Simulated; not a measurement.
# CaAl2Sb2, r2SCAN: a self-consistent calculation at fixed positions

Program: an electronic-structure code (development build), plane waves with its own PAW datasets. The cell is a known structure type with other elements put in, then strained and with its atoms displaced. It was generated, and needn't be a real material.

## Input

Lengths are in Å, energies in eV and positions fractional. Keys for the starting density, mixing and convergence are left out.

```yaml
crystal:
  lattice:
    - [4.55934, 0.060406, 0.094154]
    - [-2.227357, 3.917652, -0.04858]
    - [0.153152, -0.002822, 7.585397]
  atoms:
    - { symbol: Ca, position: [0.018738, 0.983413, 0.007932] }
    - { symbol: Al, position: [0.350784, 0.693157, 0.631124] }
    - { symbol: Al, position: [0.682288, 0.381469, 0.38085] }
    - { symbol: Sb, position: [0.299314, 0.633745, 0.273909] }
    - { symbol: Sb, position: [0.664529, 0.336495, 0.743036] }
kpoints:
  mp_grid: { grid: [5, 5, 3], shift: [0.0, 0.5, 0.0] }
magnetization:
  spin_polarized: false
scf:
  occupations: { method: cold, width: 0.0138 }
  lower_state_search: "off"
hamiltonian:
  pseudopotentials: { kind: paw }
  xc: r2scan
basis:
  ecutwfc: 500
```

## Result

- Free energy: -15901.7615 eV per cell, -3180.3523 eV per atom (its zero depends on the PAW datasets)
- Energy extrapolated to zero smearing: -15901.7615 eV per cell
- Valence electrons: 46
- k-points at the start of the run: 38
- Spin: not polarised

Electrons near each atom are the smooth valence density's integral over a sphere (radii in Å: Ca 1.40, Al 1.40, Sb 1.40). The spheres may overlap, only waves up to 11 Å⁻¹ are summed, and the values aren't ionic charges.

| Atom | Electrons |
|---|---|
| Ca 1 | 8.35 |
| Al 2 | 1.99 |
| Al 3 | 2.03 |
| Sb 4 | 13.30 |
| Sb 5 | 13.27 |

Long-wave Fourier components of the smooth valence density, as its integral over the cell times exp(-iG·r), in electrons:

| h k l | d, Å | Re | Im |
|---|---|---|---|
| 0 0 1 | 7.581 | 2.86 | -0.17 |
| 1 0 0 | 3.992 | -3.31 | -1.72 |
| 0 1 0 | 3.947 | -7.28 | -0.24 |
| 1 -1 0 | 3.901 | -4.92 | -1.82 |
| 0 0 2 | 3.790 | -14.1 | 1.55 |
| 1 0 1 | 3.584 | -9.76 | -2.38 |
| 1 -1 1 | 3.520 | 23.9 | -2.34 |
| 0 1 -1 | 3.503 | -7.02 | -1.53 |
| 0 1 1 | 3.498 | 23.0 | 1.12 |
| 1 0 -1 | 3.482 | 24.4 | 2.74 |
| 1 -1 -1 | 3.419 | -8.74 | -2.03 |
| 1 0 2 | 2.798 | 14.3 | -0.94 |
| 1 -1 2 | 2.768 | 10.6 | -2.03 |
| 0 1 -2 | 2.736 | 16.4 | 3.52 |

This state isn't known to be the ground state.
